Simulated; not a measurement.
# K2SnCl5Br, PBE: a self-consistent calculation at fixed positions

Program: an electronic-structure code (development build), plane waves with its own PAW datasets. The cell is a crystal's, with a point defect. It was generated, and needn't be a real material.

## Input

Lengths are in Å, energies in eV and positions fractional. Keys for the starting density, mixing and convergence are left out.

```yaml
crystal:
  lattice:
    - [0.085889, 4.955335, 5.146639]
    - [5.168279, 0.143743, 5.088785]
    - [5.1796, 4.908801, 0.132422]
  atoms:
    - { symbol: K, position: [0.258505, 0.23393, 0.257052] }
    - { symbol: K, position: [0.752766, 0.755448, 0.747464] }
    - { symbol: Sn, position: [0.00954, 0.98858, 0.00145] }
    - { symbol: Cl, position: [0.750846, 0.267296, 0.231469] }
    - { symbol: Cl, position: [0.255221, 0.747827, 0.240994] }
    - { symbol: Cl, position: [0.261608, 0.738229, 0.761422] }
    - { symbol: Br, position: [0.765798, 0.241948, 0.747757] }
    - { symbol: Cl, position: [0.248464, 0.249246, 0.725817] }
    - { symbol: Cl, position: [0.721642, 0.772263, 0.249637] }
kpoints:
  mp_grid: { grid: [3, 3, 3], shift: [0.0, 0.0, 0.0] }
magnetization:
  spin_polarized: false
scf:
  occupations: { method: cold, width: 0.0172 }
  lower_state_search: "off"
hamiltonian:
  pseudopotentials: { kind: paw }
  xc: pbe
basis:
  ecutwfc: 420
```

## Result

- Free energy: -17292.6390 eV per cell, -1921.4043 eV per atom (its zero depends on the PAW datasets)
- Energy extrapolated to zero smearing: -17292.6390 eV per cell
- Valence electrons: 74
- k-points at the start of the run: 14
- Spin: not polarised

Electrons near each atom are the smooth valence density's integral over a sphere (radii in Å: K 1.40, Sn 1.40, Cl 1.28, Br 1.40). The spheres may overlap, only waves up to 11 Å⁻¹ are summed, and the values aren't ionic charges.

| Atom | Electrons |
|---|---|
| K 1 | 7.79 |
| K 2 | 7.78 |
| Sn 3 | 12.26 |
| Cl 4 | 6.19 |
| Cl 5 | 6.23 |
| Cl 6 | 6.21 |
| Br 7 | 6.17 |
| Cl 8 | 6.21 |
| Cl 9 | 6.20 |

Long-wave Fourier components of the smooth valence density, as its integral over the cell times exp(-iG·r), in electrons:

| h k l | d, Å | Re | Im |
|---|---|---|---|
| 1 1 1 | 5.926 | 13.0 | -0.19 |
| 1 0 0 | 5.795 | 10.3 | -1.06 |
| 0 0 1 | 5.719 | 11.6 | -0.42 |
| 0 1 0 | 5.698 | 12.5 | 1.08 |
| 0 1 1 | 5.130 | 7.61 | 1.21 |
| 1 1 0 | 5.048 | 7.67 | -1.13 |
| 1 0 1 | 4.857 | 8.23 | 1.94 |
| 1 2 1 | 3.624 | 11.4 | 1.32 |
| 1 0 -1 | 3.573 | 11.3 | -1.13 |
| 2 1 1 | 3.569 | 12.6 | -2.97 |
| 1 1 2 | 3.561 | 12.4 | 0.91 |
| 1 -1 0 | 3.494 | 12.1 | 0.32 |
| 0 1 -1 | 3.435 | 12.2 | 2.18 |
| 1 2 2 | 3.113 | 10.4 | 0.13 |

This state isn't known to be the ground state.
